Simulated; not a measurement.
# Gd6Cl5C3, r2SCAN: a self-consistent calculation at fixed positions

Program: an electronic-structure code (development build), plane waves with its own PAW datasets. The cell matches entry 1530765 of the Crystallography Open Database, at 0.966 times its volume per atom.

## Input

Lengths are in Å, energies in eV and positions fractional. Keys for the starting density, mixing and convergence are left out.

```yaml
crystal:
  lattice:
    - [8.24922226, 1.82745385, 0.0]
    - [8.24922226, -1.82745385, 0.0]
    - [7.85081962, 0.0, -9.95514244]
  atoms:
    - { symbol: Gd, position: [0.68483, 0.68483, 0.45372] }
    - { symbol: Gd, position: [0.31517, 0.31517, 0.54628] }
    - { symbol: Cl, position: [0.6265, 0.6265, 0.1275] }
    - { symbol: Cl, position: [0.3735, 0.3735, 0.8725] }
    - { symbol: Cl, position: [0.255, 0.255, 0.2392] }
    - { symbol: Cl, position: [0.745, 0.745, 0.7608] }
    - { symbol: Gd, position: [0.04651, 0.04651, 0.33883] }
    - { symbol: Gd, position: [0.95349, 0.95349, 0.66117] }
    - { symbol: C, position: [0.124, 0.124, 0.629] }
    - { symbol: C, position: [0.876, 0.876, 0.371] }
    - { symbol: C, position: [0.5, 0.5, 0.5] }
    - { symbol: Cl, position: [0.0, 0.0, 0.0] }
    - { symbol: Gd, position: [0.4308, 0.4308, 0.21532] }
    - { symbol: Gd, position: [0.5692, 0.5692, 0.78468] }
kpoints:
  mp_grid: { grid: [5, 5, 2], shift: [0.0, 0.0, 0.5] }
magnetization:
  spin_polarized: false
scf:
  occupations: { method: fermi_dirac }
  lower_state_search: standard
hamiltonian:
  pseudopotentials: { kind: paw }
  xc: r2scan
basis:
  ecutwfc: 500
```

## Result

- Free energy: -62222.5446 eV per cell, -4444.4675 eV per atom (its zero depends on the PAW datasets)
- Energy extrapolated to zero smearing: -62222.1199 eV per cell
- Valence electrons: 155
- k-points at the start of the run: 15
- Spin: not polarised

Electrons near each atom are the smooth valence density's integral over a sphere (radii in Å: Gd 1.40, Cl 1.28, C 1.06). The spheres may overlap, only waves up to 11 Å⁻¹ are summed, and the values aren't ionic charges.

| Atom | Electrons |
|---|---|
| Gd 1 | 15.87 |
| Gd 2 | 15.87 |
| Cl 3 | 6.28 |
| Cl 4 | 6.28 |
| Cl 5 | 6.30 |
| Cl 6 | 6.30 |
| Gd 7 | 15.89 |
| Gd 8 | 15.89 |
| C 9 | 3.70 |
| C 10 | 3.70 |
| C 11 | 3.65 |
| Cl 12 | 6.29 |
| Gd 13 | 15.94 |
| Gd 14 | 15.94 |

Long-wave Fourier components of the smooth valence density, as its integral over the cell times exp(-iG·r), in electrons:

| h k l | d, Å | Re | Im |
|---|---|---|---|
| 0 0 1 | 9.955 | -35.6 | 0.00 |
| 1 1 1 | 8.243 | 12.4 | 0.00 |
| 1 1 0 | 6.477 | 22.4 | 0.00 |
| 1 1 2 | 6.228 | -7.30 | 0.00 |
| 0 0 2 | 4.978 | -16.9 | 0.00 |
| 1 1 -1 | 4.338 | 10.0 | 0.00 |
| 1 1 3 | 4.188 | -8.24 | 0.00 |
| 2 2 2 | 4.121 | 15.3 | 0.00 |
| 2 2 1 | 3.863 | 6.38 | 0.00 |
| 2 2 3 | 3.755 | 13.4 | 0.00 |
| 0 1 0 | 3.518 | -8.96 | 0.00 |
| 1 0 0 | 3.518 | -8.96 | 0.00 |
| 0 1 1 | 3.507 | -17.8 | 0.00 |
| 1 0 1 | 3.507 | -17.8 | 0.00 |

This state isn't known to be the ground state.
